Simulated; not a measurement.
# Sr2Mg2F8, PBE: a self-consistent calculation at fixed positions

Program: an electronic-structure code (development build), plane waves with its own PAW datasets. The cell is strained, with displaced atoms. It was generated, and needn't be a real material.

## Input

Lengths are in Å, energies in eV and positions fractional. Keys for the starting density, mixing and convergence are left out.

```yaml
crystal:
  lattice:
    - [4.042061, -0.049748, 0.002392]
    - [2.112566, -7.42802, -0.102672]
    - [-0.003425, -0.080841, -5.889974]
  atoms:
    - { symbol: Sr, position: [0.345613, 0.312335, 0.970264] }
    - { symbol: Sr, position: [0.662032, 0.689432, 0.450527] }
    - { symbol: Mg, position: [0.912088, 0.169153, 0.406351] }
    - { symbol: Mg, position: [0.116289, 0.830833, 0.915903] }
    - { symbol: F, position: [0.828975, 0.3156, 0.687806] }
    - { symbol: F, position: [0.162963, 0.672743, 0.190945] }
    - { symbol: F, position: [0.027573, 0.936061, 0.57912] }
    - { symbol: F, position: [0.965535, 0.06847, 0.082765] }
    - { symbol: F, position: [0.817473, 0.377094, 0.209636] }
    - { symbol: F, position: [0.196835, 0.613165, 0.710754] }
    - { symbol: F, position: [0.458224, 0.149674, 0.3856] }
    - { symbol: F, position: [0.581739, 0.837938, 0.901288] }
kpoints:
  mp_grid: { grid: [5, 3, 3], shift: [0.0, 0.0, 0.0] }
magnetization:
  spin_polarized: false
scf:
  occupations: { method: fermi_dirac }
  lower_state_search: "off"
hamiltonian:
  pseudopotentials: { kind: paw }
  xc: pbe
basis:
  ecutwfc: 420
```

## Result

- Free energy: -17424.6635 eV per cell, -1452.0553 eV per atom (its zero depends on the PAW datasets)
- Energy extrapolated to zero smearing: -17424.6635 eV per cell
- Valence electrons: 96
- k-points at the start of the run: 23
- Spin: not polarised

Electrons near each atom are the smooth valence density's integral over a sphere (radii in Å: Sr 1.40, Mg 1.40, F 0.96). The spheres may overlap, only waves up to 11 Å⁻¹ are summed, and the values aren't ionic charges.

| Atom | Electrons |
|---|---|
| Sr 1 | 7.95 |
| Sr 2 | 7.93 |
| Mg 3 | 9.99 |
| Mg 4 | 9.70 |
| F 5 | 6.72 |
| F 6 | 6.73 |
| F 7 | 6.74 |
| F 8 | 6.74 |
| F 9 | 6.76 |
| F 10 | 6.73 |
| F 11 | 6.75 |
| F 12 | 6.74 |

Long-wave Fourier components of the smooth valence density, as its integral over the cell times exp(-iG·r), in electrons:

| h k l | d, Å | Re | Im |
|---|---|---|---|
| 0 1 0 | 7.399 | 6.69 | -0.40 |
| 0 0 1 | 5.888 | 0.76 | -2.02 |
| 0 1 1 | 4.671 | -11.7 | 5.66 |
| 0 1 -1 | 4.546 | 11.0 | 6.56 |
| 1 1 0 | 3.923 | 20.6 | 0.31 |
| 1 0 0 | 3.874 | 17.4 | 0.71 |
| 0 2 0 | 3.700 | -19.2 | -0.99 |
| 1 1 1 | 3.273 | -4.35 | 7.67 |
| 1 1 -1 | 3.256 | 3.74 | 5.75 |
| 1 0 -1 | 3.250 | -6.82 | -10.8 |
| 1 0 1 | 3.223 | 5.62 | -11.7 |
| 0 2 1 | 3.173 | -17.2 | 17.9 |
| 1 2 0 | 3.165 | -1.37 | -1.79 |
| 0 2 -1 | 3.094 | 14.9 | 16.8 |

This state isn't known to be the ground state.
